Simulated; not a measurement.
# Co4F4, LDA: a self-consistent calculation at fixed positions

Program: an electronic-structure code (development build), plane waves with its own PAW datasets. The cell is a slab in vacuum. It was generated, and needn't be a real material.

## Input

Lengths are in Å, energies in eV and positions fractional. Keys for the starting density, mixing and convergence are left out.

```yaml
crystal:
  lattice:
    - [4.653762, 0.0, 0.0]
    - [0.114003, 5.999515, 0.0]
    - [0.0, 0.0, 16.779342]
  atoms:
    - { symbol: Co, position: [0.006764, 0.912188, 0.067178] }
    - { symbol: Co, position: [0.992721, 0.322932, 0.086113] }
    - { symbol: Co, position: [0.492406, 0.420656, 0.070915] }
    - { symbol: Co, position: [0.508662, 0.823571, 0.085624] }
    - { symbol: F, position: [0.207263, 0.605731, 0.126568] }
    - { symbol: F, position: [0.798106, 0.620017, 0.027009] }
    - { symbol: F, position: [0.306418, 0.115547, 0.126767] }
    - { symbol: F, position: [0.70437, 0.123375, 0.02643] }
kpoints:
  mp_grid: { grid: [4, 3, 1], shift: [0.5, 0.5, 0.0] }
magnetization:
  spin_polarized: false
scf:
  occupations: { method: fermi_dirac }
  lower_state_search: "off"
hamiltonian:
  pseudopotentials: { kind: paw }
  xc: lda
basis:
  ecutwfc: 420
```

## Result

- Free energy: -23414.3278 eV per cell, -2926.7910 eV per atom (its zero depends on the PAW datasets)
- Energy extrapolated to zero smearing: -23413.9818 eV per cell
- Valence electrons: 96
- k-points at the start of the run: 6
- Spin: not polarised

Electrons near each atom are the smooth valence density's integral over a sphere (radii in Å: Co 1.39, F 0.96). The spheres may overlap, only waves up to 11 Å⁻¹ are summed, and the values aren't ionic charges.

| Atom | Electrons |
|---|---|
| Co 1 | 16.54 |
| Co 2 | 16.58 |
| Co 3 | 16.67 |
| Co 4 | 16.58 |
| F 5 | 6.67 |
| F 6 | 6.66 |
| F 7 | 6.65 |
| F 8 | 6.65 |

Long-wave Fourier components of the smooth valence density, as its integral over the cell times exp(-iG·r), in electrons:

| h k l | d, Å | Re | Im |
|---|---|---|---|
| 0 0 1 | 16.779 | 82.6 | -43.6 |
| 0 0 2 | 8.390 | 48.7 | -71.2 |
| 0 1 0 | 6.000 | -0.70 | 0.27 |
| 0 1 1 | 5.649 | -0.60 | 1.05 |
| 0 1 -1 | 5.649 | -0.30 | -0.25 |
| 0 0 3 | 5.593 | 8.58 | -75.3 |
| 0 1 2 | 4.880 | 0.11 | 1.66 |
| 0 1 -2 | 4.880 | 0.26 | -0.28 |
| 1 0 0 | 4.653 | -0.42 | 0.23 |
| 1 0 1 | 4.484 | -6.41 | 4.14 |
| 1 0 -1 | 4.484 | 6.11 | 2.91 |
| 0 0 4 | 4.195 | -23.1 | -59.0 |
| 0 1 3 | 4.091 | 1.19 | 1.70 |
| 0 1 -3 | 4.091 | 0.61 | 0.11 |

This state isn't known to be the ground state.
